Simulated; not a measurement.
# OsF2, a composed functional: a self-consistent calculation at fixed positions

Program: an electronic-structure code (development build), plane waves with its own PAW datasets. The system is an isolated atom, molecule or cluster in a periodic box.

## Input

Lengths are in Å, energies in eV and positions fractional. Keys for the starting density, mixing and convergence are left out.

```yaml
crystal:
  lattice:
    - [15.052115, 0.0, 0.0]
    - [0.0, 15.052115, 0.0]
    - [0.0, 0.0, 15.052115]
  atoms:
    - { symbol: Os, position: [0.5, 0.5, 0.5], spin: 2 }
    - { symbol: F, position: [0.5, 0.5, 0.626017965] }
    - { symbol: F, position: [0.5, 0.5, 0.373982035] }
kpoints:
  mp_grid: { grid: [1, 1, 1], shift: [0, 0, 0] }
magnetization:
  spin_polarized: true
scf:
  occupations: { method: cold, width: 0.0432 }
hamiltonian:
  pseudopotentials: { kind: paw }
  xc: { preset: r2scan0, exx: 0.11 }
basis:
  ecutwfc: 500
```

## Result

- Free energy: -13009.4186 eV per cell, -4336.4729 eV per atom (its zero depends on the PAW datasets)
- Valence electrons: 30
- k-points at the start of the run: 1
- Spin: collinear
- Total spin moment of the cell: about 4.0 μB

Electrons near each atom are the smooth valence density's integral over a sphere (radii in Å: Os 1.40, F 0.96). The spheres may overlap, only waves up to 11 Å⁻¹ are summed, and the values aren't ionic charges. The spin moments are the program's own, from other spheres that don't overlap.

| Atom | Electrons | Spin moment, μB |
|---|---|---|
| Os 1 | 14.45 | 2.02 |
| F 2 | 6.73 | 0.16 |
| F 3 | 6.73 | 0.16 |

Long-wave Fourier components of the smooth valence density, as its integral over the cell times exp(-iG·r), in electrons:

| h k l | d, Å | Re | Im |
|---|---|---|---|
| 0 0 1 | 15.052 | -25.1 | 0.00 |
| 0 1 0 | 15.052 | -29.4 | 0.00 |
| 1 0 0 | 15.052 | -29.4 | 0.00 |
| 0 1 1 | 10.643 | 24.7 | 0.00 |
| 0 1 -1 | 10.643 | 24.7 | 0.00 |
| 1 0 1 | 10.643 | 24.7 | 0.00 |
| 1 0 -1 | 10.643 | 24.7 | 0.00 |
| 1 1 0 | 10.643 | 28.9 | 0.00 |
| 1 -1 0 | 10.643 | 28.9 | 0.00 |
| 1 1 1 | 8.690 | -24.2 | 0.00 |
| 1 1 -1 | 8.690 | -24.2 | 0.00 |
| 1 -1 1 | 8.690 | -24.2 | 0.00 |
| 1 -1 -1 | 8.690 | -24.2 | 0.00 |
| 0 0 2 | 7.526 | 13.8 | 0.00 |

A later search on this cell and these settings reached a state 120 meV per atom lower, so the state above isn't the ground state.
